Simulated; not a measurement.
# Yb, a composed functional: a self-consistent calculation at fixed positions

Program: an electronic-structure code (development build), plane waves with its own PAW datasets. The cell is a known structure type with other elements put in, at an estimated volume. It was generated, and needn't be a real material.

## Input

Lengths are in Å, energies in eV and positions fractional. Keys for the starting density, mixing and convergence are left out.

```yaml
crystal:
  lattice:
    - [0.0, 2.332897, 2.332897]
    - [2.332897, 0.0, 2.332897]
    - [2.332897, 2.332897, 0.0]
  atoms:
    - { symbol: Yb, position: [0.0, 0.0, 0.0] }
kpoints:
  mp_grid: { grid: [4, 4, 4], shift: [0, 0, 0] }
magnetization:
  spin_polarized: false
scf:
  occupations: { method: methfessel_paxton, width: 0.1039 }
hamiltonian:
  pseudopotentials: { kind: paw }
  xc:
    exchange: hjs_pbesol
    correlation: pbesol
    exx: { coeff: 0.263, omega: 0.28 }
basis:
  ecutwfc: 420
```

## Result

The hybrid ran on the mesh above. Its free energy and density were then corrected to a 7×7×7 mesh, by adding the change that a PBEsol run showed between the two meshes.

- Free energy: -13707.0826 eV per cell, -13707.0826 eV per atom (its zero depends on the PAW datasets)
- Valence electrons: 24
- k-points at the start of the run: 8
- Spin: not polarised

Electrons near each atom are the smooth valence density's integral over a sphere (radii in Å: Yb 1.40). The spheres may overlap, only waves up to 11 Å⁻¹ are summed, and the values aren't ionic charges.

| Atom | Electrons |
|---|---|
| Yb 1 | 22.28 |

Long-wave Fourier components of the smooth valence density, as its integral over the cell times exp(-iG·r), in electrons:

| h k l | d, Å | Re | Im |
|---|---|---|---|
| 0 0 1 | 2.694 | 15.4 | 0.00 |
| 0 1 0 | 2.694 | 15.4 | 0.00 |
| 1 0 0 | 2.694 | 15.4 | 0.00 |
| 1 1 1 | 2.694 | 15.4 | 0.00 |
| 0 1 1 | 2.333 | 13.9 | 0.00 |
| 1 0 1 | 2.333 | 13.9 | 0.00 |
| 1 1 0 | 2.333 | 13.9 | 0.00 |
| 0 1 -1 | 1.650 | 9.39 | 0.00 |
| 1 0 -1 | 1.650 | 9.39 | 0.00 |
| 1 1 2 | 1.650 | 9.39 | 0.00 |
| 1 -1 0 | 1.650 | 9.39 | 0.00 |
| 1 2 1 | 1.650 | 9.39 | 0.00 |
| 2 1 1 | 1.650 | 9.39 | 0.00 |
| 0 1 2 | 1.407 | 7.11 | 0.00 |

This state isn't known to be the ground state.
